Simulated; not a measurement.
# TaF2Na3O6, a composed functional: a self-consistent calculation at fixed positions

Program: an electronic-structure code (development build), plane waves with its own PAW datasets. The cell is a slab in vacuum. It was generated, and needn't be a real material.

## Input

Lengths are in Å, energies in eV and positions fractional. Keys for the starting density, mixing and convergence are left out.

```yaml
crystal:
  lattice:
    - [7.048177, 0.0, 0.0]
    - [-0.722673, 7.011414, 0.0]
    - [0.0, 0.0, 12.573732]
  atoms:
    - { symbol: Ta, position: [0.404863, 0.585383, 0.187862] }
    - { symbol: F, position: [0.071972, 0.264081, 0.190821] }
    - { symbol: F, position: [0.735532, 0.935975, 0.188284] }
    - { symbol: Na, position: [0.668805, 0.320407, 0.077267] }
    - { symbol: Na, position: [0.009067, 0.649618, 0.085396] }
    - { symbol: Na, position: [0.343001, 0.990499, 0.085477] }
    - { symbol: O, position: [0.37774, 0.324986, 0.140912] }
    - { symbol: O, position: [0.69141, 0.018361, 0.019819] }
    - { symbol: O, position: [0.984436, 0.32038, 0.022325] }
    - { symbol: O, position: [0.665858, 0.624309, 0.146667] }
    - { symbol: O, position: [0.329569, 0.673541, 0.048782] }
    - { symbol: O, position: [0.034493, 0.968847, 0.112917] }
kpoints:
  mp_grid: { grid: [3, 3, 1], shift: [0.5, 0.5, 0.0] }
magnetization:
  spin_polarized: false
scf:
  occupations: { method: gaussian, width: 0.0119 }
  lower_state_search: "off"
hamiltonian:
  pseudopotentials: { kind: paw }
  xc: { exchange: r2scan, correlation: pbesol }
basis:
  ecutwfc: 500
```

## Result

- Free energy: -19449.7725 eV per cell, -1620.8144 eV per atom (its zero depends on the PAW datasets)
- Energy extrapolated to zero smearing: -19449.7713 eV per cell
- Valence electrons: 90
- k-points at the start of the run: 5
- Spin: not polarised

Electrons near each atom are the smooth valence density's integral over a sphere (radii in Å: Ta 1.40, F 0.96, Na 1.40, O 0.95). The spheres may overlap, only waves up to 11 Å⁻¹ are summed, and the values aren't ionic charges.

| Atom | Electrons |
|---|---|
| Ta 1 | 11.53 |
| F 2 | 6.50 |
| F 3 | 6.49 |
| Na 4 | 8.45 |
| Na 5 | 8.33 |
| Na 6 | 8.35 |
| O 7 | 5.61 |
| O 8 | 5.19 |
| O 9 | 5.19 |
| O 10 | 5.60 |
| O 11 | 5.60 |
| O 12 | 5.24 |

Long-wave Fourier components of the smooth valence density, as its integral over the cell times exp(-iG·r), in electrons:

| h k l | d, Å | Re | Im |
|---|---|---|---|
| 0 0 1 | 12.574 | 62.1 | -53.7 |
| 0 1 0 | 7.011 | -4.23 | 0.29 |
| 1 0 0 | 7.011 | -4.28 | -1.72 |
| 0 0 2 | 6.287 | 9.11 | -61.0 |
| 0 1 1 | 6.124 | 0.87 | 4.46 |
| 0 1 -1 | 6.124 | -2.62 | -5.48 |
| 1 0 1 | 6.123 | -3.84 | 4.59 |
| 1 0 -1 | 6.123 | 1.74 | -5.31 |
| 1 -1 0 | 5.233 | 1.80 | 11.3 |
| 1 -1 1 | 4.832 | 1.67 | -8.51 |
| 1 -1 -1 | 4.832 | -15.2 | 12.8 |
| 1 1 0 | 4.721 | 7.18 | 0.87 |
| 0 1 2 | 4.681 | 6.77 | 1.69 |
| 0 1 -2 | 4.681 | 2.31 | -5.86 |

This state isn't known to be the ground state.
